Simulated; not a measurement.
# SeRu2, r2SCAN: a self-consistent calculation at fixed positions

Program: an electronic-structure code (development build), plane waves with its own PAW datasets. The cell is a known structure type with other elements put in, then strained and with its atoms displaced. It was generated, and needn't be a real material.

## Input

Lengths are in Å, energies in eV and positions fractional. Keys for the starting density, mixing and convergence are left out.

```yaml
crystal:
  lattice:
    - [2.542398, 4.442584, -0.044686]
    - [-2.629899, 4.493103, -0.001727]
    - [-0.040969, -0.025556, 4.87621]
  atoms:
    - { symbol: Se, position: [0.997385, 0.000229, 0.991061] }
    - { symbol: Ru, position: [0.331821, 0.336008, 0.502557] }
    - { symbol: Ru, position: [0.675619, 0.667966, 0.505336] }
kpoints:
  mp_grid: { grid: [4, 4, 4], shift: [0.0, 0.5, 0.5] }
magnetization:
  spin_polarized: false
scf:
  occupations: { method: fermi_dirac }
  lower_state_search: "off"
hamiltonian:
  pseudopotentials: { kind: paw }
  xc: r2scan
basis:
  ecutwfc: 500
```

## Result

- Free energy: -17249.2907 eV per cell, -5749.7636 eV per atom (its zero depends on the PAW datasets)
- Energy extrapolated to zero smearing: -17249.0819 eV per cell
- Valence electrons: 48
- k-points at the start of the run: 32
- Spin: not polarised

Electrons near each atom are the smooth valence density's integral over a sphere (radii in Å: Se 1.40, Ru 1.40). The spheres may overlap, only waves up to 11 Å⁻¹ are summed, and the values aren't ionic charges.

| Atom | Electrons |
|---|---|
| Se 1 | 14.52 |
| Ru 2 | 14.42 |
| Ru 3 | 14.42 |

Long-wave Fourier components of the smooth valence density, as its integral over the cell times exp(-iG·r), in electrons:

| h k l | d, Å | Re | Im |
|---|---|---|---|
| 0 0 1 | 4.875 | -12.2 | 1.41 |
| 0 1 0 | 4.514 | 0.68 | 0.14 |
| 1 1 0 | 4.467 | 0.18 | 0.67 |
| 1 0 0 | 4.438 | 1.52 | 0.49 |
| 0 1 1 | 3.328 | 21.8 | 0.24 |
| 1 0 -1 | 3.315 | 21.4 | -0.44 |
| 1 1 -1 | 3.311 | 22.2 | -0.59 |
| 0 1 -1 | 3.297 | 22.0 | -0.53 |
| 1 1 1 | 3.276 | 22.3 | 0.14 |
| 1 0 1 | 3.250 | 20.8 | 0.37 |
| 1 2 0 | 2.603 | 26.3 | -0.67 |
| 1 -1 0 | 2.586 | 26.2 | -0.01 |
| 2 1 0 | 2.559 | 25.8 | -0.67 |
| 0 0 2 | 2.438 | 24.9 | 0.27 |

This state isn't known to be the ground state.
